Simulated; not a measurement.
# YRh3MnSn2S2O6, r2SCAN: a self-consistent calculation at fixed positions

Program: an electronic-structure code (development build), plane waves with its own PAW datasets. The cell is a stack of two films. It was generated, and needn't be a real material.

## Input

Lengths are in Å, energies in eV and positions fractional. Keys for the starting density, mixing and convergence are left out.

```yaml
crystal:
  lattice:
    - [5.618015, 0.032017, 0.018236]
    - [-0.024674, -4.240477, 0.077465]
    - [0.031316, -0.17262, 9.764254]
  atoms:
    - { symbol: "Y", position: [0.980583, 0.245078, 0.086053] }
    - { symbol: Rh, position: [0.729651, 0.74792, 0.248867] }
    - { symbol: Rh, position: [0.230759, 0.734544, 0.248839] }
    - { symbol: Rh, position: [0.480102, 0.243638, 0.084501] }
    - { symbol: Mn, position: [0.485541, 0.744602, 0.085457] }
    - { symbol: Sn, position: [0.832563, 0.96057, 0.834248] }
    - { symbol: Sn, position: [0.337713, 0.903484, 0.507877] }
    - { symbol: S, position: [0.334083, 0.445318, 0.772154] }
    - { symbol: S, position: [0.838098, 0.417796, 0.571248] }
    - { symbol: O, position: [0.335244, 0.116031, 0.752998] }
    - { symbol: O, position: [0.840603, 0.744542, 0.591818] }
    - { symbol: O, position: [0.114971, 0.496753, 0.863278] }
    - { symbol: O, position: [0.610008, 0.363792, 0.483305] }
    - { symbol: O, position: [0.057932, 0.362531, 0.485229] }
    - { symbol: O, position: [0.562589, 0.501346, 0.862539] }
kpoints:
  mp_grid: { grid: [3, 4, 2], shift: [0.0, 0.0, 0.0] }
magnetization:
  spin_polarized: false
scf:
  occupations: { method: fermi_dirac }
  lower_state_search: "off"
hamiltonian:
  pseudopotentials: { kind: paw }
  xc: r2scan
basis:
  ecutwfc: 500
```

## Result

- Free energy: -44300.4571 eV per cell, -2953.3638 eV per atom (its zero depends on the PAW datasets)
- Energy extrapolated to zero smearing: -44300.3393 eV per cell
- Valence electrons: 153
- k-points at the start of the run: 14
- Spin: not polarised

Electrons near each atom are the smooth valence density's integral over a sphere (radii in Å: Y 1.40, Rh 1.40, Mn 1.40, Sn 1.40, S 1.32, O 0.95). The spheres may overlap, only waves up to 11 Å⁻¹ are summed, and the values aren't ionic charges.

| Atom | Electrons |
|---|---|
| Y 1 | 8.92 |
| Rh 2 | 16.33 |
| Rh 3 | 16.40 |
| Rh 4 | 16.72 |
| Mn 5 | 16.05 |
| Sn 6 | 11.98 |
| Sn 7 | 11.94 |
| S 8 | 8.51 |
| S 9 | 8.73 |
| O 10 | 6.05 |
| O 11 | 6.06 |
| O 12 | 5.91 |
| O 13 | 5.83 |
| O 14 | 5.89 |
| O 15 | 5.84 |

Long-wave Fourier components of the smooth valence density, as its integral over the cell times exp(-iG·r), in electrons:

| h k l | d, Å | Re | Im |
|---|---|---|---|
| 0 0 1 | 9.759 | 15.7 | -16.9 |
| 1 0 0 | 5.618 | -19.7 | -2.00 |
| 1 0 1 | 4.883 | -17.4 | 13.5 |
| 0 0 2 | 4.880 | -1.87 | -17.0 |
| 1 0 -1 | 4.854 | -10.8 | -8.71 |
| 0 1 0 | 4.238 | -2.78 | 17.3 |
| 0 1 1 | 3.940 | 20.8 | -4.12 |
| 0 1 -1 | 3.837 | -21.3 | -7.87 |
| 1 0 2 | 3.696 | -9.99 | 13.7 |
| 1 0 -2 | 3.672 | -6.87 | -15.7 |
| 1 -1 0 | 3.402 | 1.50 | 3.66 |
| 1 1 0 | 3.365 | -3.56 | -4.06 |
| 0 1 2 | 3.258 | -3.87 | -26.4 |
| 0 0 3 | 3.253 | -36.6 | -1.44 |

This state isn't known to be the ground state.
